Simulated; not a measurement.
# Fe2N4C2, PBEsol: a self-consistent calculation at fixed positions

Program: an electronic-structure code (development build), plane waves with its own PAW datasets. The cell is strained, with displaced atoms. It was generated, and needn't be a real material.

## Input

Lengths are in Å, energies in eV and positions fractional. Keys for the starting density, mixing and convergence are left out.

```yaml
crystal:
  lattice:
    - [1.60955, 2.838325, -0.084431]
    - [-1.646531, 2.859676, -0.091475]
    - [0.020256, -0.292067, 9.43005]
  atoms:
    - { symbol: Fe, position: [0.987849, 0.998429, 0.497888] }
    - { symbol: Fe, position: [0.003066, 0.992021, 0.001014] }
    - { symbol: "N", position: [0.65143, 0.66694, 0.38842] }
    - { symbol: "N", position: [0.3503, 0.315096, 0.8835] }
    - { symbol: "N", position: [0.635924, 0.665034, 0.11373] }
    - { symbol: "N", position: [0.320171, 0.346372, 0.616025] }
    - { symbol: C, position: [0.651491, 0.680071, 0.253684] }
    - { symbol: C, position: [0.333614, 0.319239, 0.755824] }
kpoints:
  mp_grid: { grid: [6, 6, 2], shift: [0.5, 0.5, 0.5] }
magnetization:
  spin_polarized: false
scf:
  occupations: { method: fermi_dirac }
  lower_state_search: "off"
hamiltonian:
  pseudopotentials: { kind: paw }
  xc: pbesol
basis:
  ecutwfc: 420
```

## Result

- Free energy: -10900.8642 eV per cell, -1362.6080 eV per atom (its zero depends on the PAW datasets)
- Energy extrapolated to zero smearing: -10900.6795 eV per cell
- Valence electrons: 60
- k-points at the start of the run: 36
- Spin: not polarised

Electrons near each atom are the smooth valence density's integral over a sphere (radii in Å: Fe 1.40, N 1.02, C 1.06). The spheres may overlap, only waves up to 11 Å⁻¹ are summed, and the values aren't ionic charges.

| Atom | Electrons |
|---|---|
| Fe 1 | 15.58 |
| Fe 2 | 15.60 |
| N 3 | 5.20 |
| N 4 | 5.34 |
| N 5 | 5.11 |
| N 6 | 5.08 |
| C 7 | 4.78 |
| C 8 | 5.00 |

Long-wave Fourier components of the smooth valence density, as the integral over the cell of the density times exp(-iG·r), in electrons:

| h k l | d, Å | Re | Im |
|---|---|---|---|
| 0 0 1 | 9.416 | -0.01 | -0.14 |
| 0 0 2 | 4.708 | 23.6 | 0.49 |
| 0 0 3 | 3.139 | -0.23 | -0.94 |
| 1 1 0 | 2.845 | 14.3 | 0.80 |
| 0 1 0 | 2.842 | 14.1 | 0.59 |
| 1 0 0 | 2.810 | 12.6 | 0.04 |
| 1 1 -1 | 2.771 | 10.9 | 0.44 |
| 0 1 -1 | 2.747 | -10.2 | 0.23 |
| 1 0 -1 | 2.713 | -10.3 | -1.40 |
| 0 1 1 | 2.695 | 10.7 | -0.14 |
| 1 1 1 | 2.678 | -10.0 | -1.53 |
| 1 0 1 | 2.673 | 9.14 | -0.78 |
| 1 1 -2 | 2.504 | 21.6 | 1.29 |
| 0 1 -2 | 2.470 | 20.5 | 0.30 |

This state isn't known to be the ground state. Spin polarisation was switched off, and a magnetic state may lie much lower.
